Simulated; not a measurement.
# S4Er2K2, PBE: a self-consistent calculation at fixed positions

Program: an electronic-structure code (development build), plane waves with its own PAW datasets. The cell is a known structure type with other elements put in, at an estimated volume. It was generated, and needn't be a real material.

## Input

Lengths are in Å, energies in eV and positions fractional. Keys for the starting density, mixing and convergence are left out.

```yaml
crystal:
  lattice:
    - [0.0, 7.3060904, 0.0]
    - [4.21817906, 0.0, 0.0]
    - [0.0, -2.4353638, 7.13203074]
  atoms:
    - { symbol: S, position: [0.258, 0.0, 0.774], spin: 0.0 }
    - { symbol: S, position: [0.758, 0.5, 0.774], spin: 0.0 }
    - { symbol: S, position: [0.242, 0.5, 0.226], spin: 0.0 }
    - { symbol: S, position: [0.742, 0.0, 0.226], spin: 0.0 }
    - { symbol: Er, position: [0.0, 0.0, 0.0], spin: 3.0 }
    - { symbol: Er, position: [0.5, 0.5, 0.0], spin: -3.0 }
    - { symbol: K, position: [0.0, 0.5, 0.5], spin: 0.0 }
    - { symbol: K, position: [0.5, 0.0, 0.5], spin: 0.0 }
kpoints:
  mp_grid: { grid: [3, 4, 3], shift: [0.5, 0.0, 0.0] }
magnetization:
  spin_polarized: true
scf:
  occupations: { method: fermi_dirac }
hamiltonian:
  pseudopotentials: { kind: paw }
  xc: pbe
basis:
  ecutwfc: 420
```

## Result

- Free energy: -30871.7785 eV per cell, -3858.9723 eV per atom (its zero depends on the PAW datasets)
- Energy extrapolated to zero smearing: -30871.7045 eV per cell
- Valence electrons: 86
- k-points at the start of the run: 19 (the crystal's symmetry wasn't imposed)
- Spin: collinear
- Total spin moment of the cell: about 0.0 μB

Electrons near each atom are the smooth valence density's integral over a sphere (radii in Å: S 1.32, Er 1.40, K 1.40). The spheres may overlap, only waves up to 11 Å⁻¹ are summed, and the values aren't ionic charges. The spin moments are the program's own, from other spheres that don't overlap.

| Atom | Electrons | Spin moment, μB |
|---|---|---|
| S 1 | 5.28 | -0.02 |
| S 2 | 5.28 | 0.02 |
| S 3 | 5.28 | 0.02 |
| S 4 | 5.28 | -0.02 |
| Er 5 | 19.68 | 2.73 |
| Er 6 | 19.68 | -2.73 |
| K 7 | 7.88 | 0.00 |
| K 8 | 7.88 | 0.00 |

Long-wave Fourier components of the smooth valence density, as its integral over the cell times exp(-iG·r), in electrons:

| h k l | d, Å | Re | Im |
|---|---|---|---|
| 0 0 1 | 7.132 | 27.3 | 0.00 |
| 1 1 0 | 3.601 | 19.4 | 0.00 |
| 1 -1 0 | 3.601 | 19.4 | 0.00 |
| 2 0 -1 | 3.601 | 19.4 | 0.00 |
| 0 0 2 | 3.566 | 30.2 | 0.00 |
| 1 1 -1 | 3.457 | 29.3 | 0.00 |
| 1 -1 -1 | 3.457 | 29.3 | 0.00 |
| 2 0 0 | 3.457 | 29.4 | 0.00 |
| 1 1 1 | 3.017 | 49.7 | 0.00 |
| 1 -1 1 | 3.017 | 49.7 | 0.00 |
| 2 0 -2 | 3.017 | 49.7 | 0.00 |
| 1 1 -2 | 2.778 | 15.6 | 0.00 |
| 1 -1 -2 | 2.778 | 15.6 | 0.00 |
| 2 0 1 | 2.778 | 15.7 | 0.00 |

This state isn't known to be the ground state. An open f shell has many self-consistent states, and a run often ends in a higher one.
